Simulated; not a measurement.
# Tl2Gd4, a composed functional: a self-consistent calculation at fixed positions

Program: an electronic-structure code (development build), plane waves with its own PAW datasets. The cell is strained, with displaced atoms. It was generated, and needn't be a real material.

## Input

Lengths are in Å, energies in eV and positions fractional. Keys for the starting density, mixing and convergence are left out.

```yaml
crystal:
  lattice:
    - [2.653217, 4.763859, 0.145333]
    - [-2.728112, 4.807099, 0.081668]
    - [0.079419, 0.16349, 6.657695]
  atoms:
    - { symbol: Tl, position: [0.328633, 0.325341, 0.24222] }
    - { symbol: Tl, position: [0.668265, 0.661624, 0.756952] }
    - { symbol: Gd, position: [0.330452, 0.322185, 0.7428] }
    - { symbol: Gd, position: [0.665575, 0.673349, 0.243467] }
    - { symbol: Gd, position: [0.982741, 0.998752, 0.000615] }
    - { symbol: Gd, position: [0.985788, 0.004666, 0.502709] }
kpoints:
  mp_grid: { grid: [4, 4, 3], shift: [0.0, 0.5, 0.5] }
magnetization:
  spin_polarized: false
scf:
  occupations: { method: fermi_dirac }
  lower_state_search: standard
hamiltonian:
  pseudopotentials: { kind: paw }
  xc: { exchange: r2scan, correlation: pbe }
basis:
  ecutwfc: 500
```

## Result

- Free energy: -60264.3518 eV per cell, -10044.0586 eV per atom (its zero depends on the PAW datasets)
- Energy extrapolated to zero smearing: -60264.1201 eV per cell
- Valence electrons: 98
- k-points at the start of the run: 24
- Spin: not polarised

Electrons near each atom are the smooth valence density's integral over a sphere (radii in Å: Tl 1.40, Gd 1.40). The spheres may overlap, only waves up to 11 Å⁻¹ are summed, and the values aren't ionic charges.

| Atom | Electrons |
|---|---|
| Tl 1 | 11.48 |
| Tl 2 | 11.48 |
| Gd 3 | 15.87 |
| Gd 4 | 15.87 |
| Gd 5 | 15.87 |
| Gd 6 | 15.86 |

Long-wave Fourier components of the smooth valence density, as its integral over the cell times exp(-iG·r), in electrons:

| h k l | d, Å | Re | Im |
|---|---|---|---|
| 0 0 1 | 6.651 | 0.99 | 0.21 |
| 1 1 0 | 4.781 | 1.92 | 1.54 |
| 0 1 0 | 4.722 | 5.57 | -0.88 |
| 1 0 0 | 4.655 | 4.35 | 2.50 |
| 1 1 1 | 3.974 | -6.49 | 0.20 |
| 1 0 1 | 3.897 | 6.06 | 1.43 |
| 0 1 1 | 3.855 | 6.80 | 1.23 |
| 0 1 -1 | 3.846 | -7.56 | 1.53 |
| 1 1 -1 | 3.796 | 5.56 | -0.55 |
| 1 0 -1 | 3.736 | -6.79 | 0.83 |
| 0 0 2 | 3.325 | -15.4 | -2.51 |
| 1 1 2 | 2.794 | 38.2 | 2.98 |
| 1 0 2 | 2.765 | 34.0 | 2.54 |
| 1 2 0 | 2.762 | 51.4 | 3.44 |

This state isn't known to be the ground state.
